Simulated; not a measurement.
# Sb4, HSE06: a self-consistent calculation at fixed positions

Program: an electronic-structure code (development build), plane waves with its own PAW datasets. The cell is a known structure type with other elements put in, at an estimated volume. It was generated, and needn't be a real material.

## Input

Lengths are in Å, energies in eV and positions fractional. Keys for the starting density, mixing and convergence are left out.

```yaml
crystal:
  lattice:
    - [-3.22643, 0.0, 2.167078]
    - [0.0, -8.436124, 0.0]
    - [3.22643, 0.0, 2.167078]
  atoms:
    - { symbol: Sb, position: [0.135, 0.89, 0.135] }
    - { symbol: Sb, position: [0.635, 0.61, 0.635] }
    - { symbol: Sb, position: [0.865, 0.11, 0.865] }
    - { symbol: Sb, position: [0.365, 0.39, 0.365] }
kpoints:
  mp_grid: { grid: [3, 1, 3], shift: [0, 0, 0] }
magnetization:
  spin_polarized: false
scf:
  occupations: { method: fermi_dirac }
hamiltonian:
  pseudopotentials: { kind: paw }
  xc: hse06
basis:
  ecutwfc: 420
```

## Result

The hybrid ran on the mesh above. Its free energy and density were then corrected to a 5×2×5 mesh, by adding the change that a PBE run showed between the two meshes.

- Free energy: -25947.9227 eV per cell, -6486.9807 eV per atom (its zero depends on the PAW datasets)
- Valence electrons: 60
- k-points at the start of the run: 4
- Spin: not polarised

Electrons near each atom are the smooth valence density's integral over a sphere (radii in Å: Sb 1.40). The spheres may overlap, only waves up to 11 Å⁻¹ are summed, and the values aren't ionic charges.

| Atom | Electrons |
|---|---|
| Sb 1 | 13.38 |
| Sb 2 | 13.38 |
| Sb 3 | 13.38 |
| Sb 4 | 13.38 |

Long-wave Fourier components of the smooth valence density, as its integral over the cell times exp(-iG·r), in electrons:

| h k l | d, Å | Re | Im |
|---|---|---|---|
| 0 2 0 | 4.218 | 8.38 | 0.00 |
| 0 1 1 | 3.309 | 19.6 | 0.00 |
| 0 1 -1 | 3.309 | 19.6 | 0.00 |
| 1 1 0 | 3.309 | 19.6 | 0.00 |
| 1 -1 0 | 3.309 | 19.6 | 0.00 |
| 1 0 -1 | 3.226 | 37.6 | 0.00 |
| 0 2 1 | 2.737 | 24.0 | 0.00 |
| 0 2 -1 | 2.737 | -24.0 | 0.00 |
| 1 2 0 | 2.737 | 24.0 | 0.00 |
| 1 -2 0 | 2.737 | -24.0 | 0.00 |
| 1 2 -1 | 2.563 | 5.80 | 0.00 |
| 1 -2 -1 | 2.563 | 5.80 | 0.00 |
| 0 3 1 | 2.216 | -8.11 | 0.00 |
| 0 3 -1 | 2.216 | -8.11 | 0.00 |

This state isn't known to be the ground state.
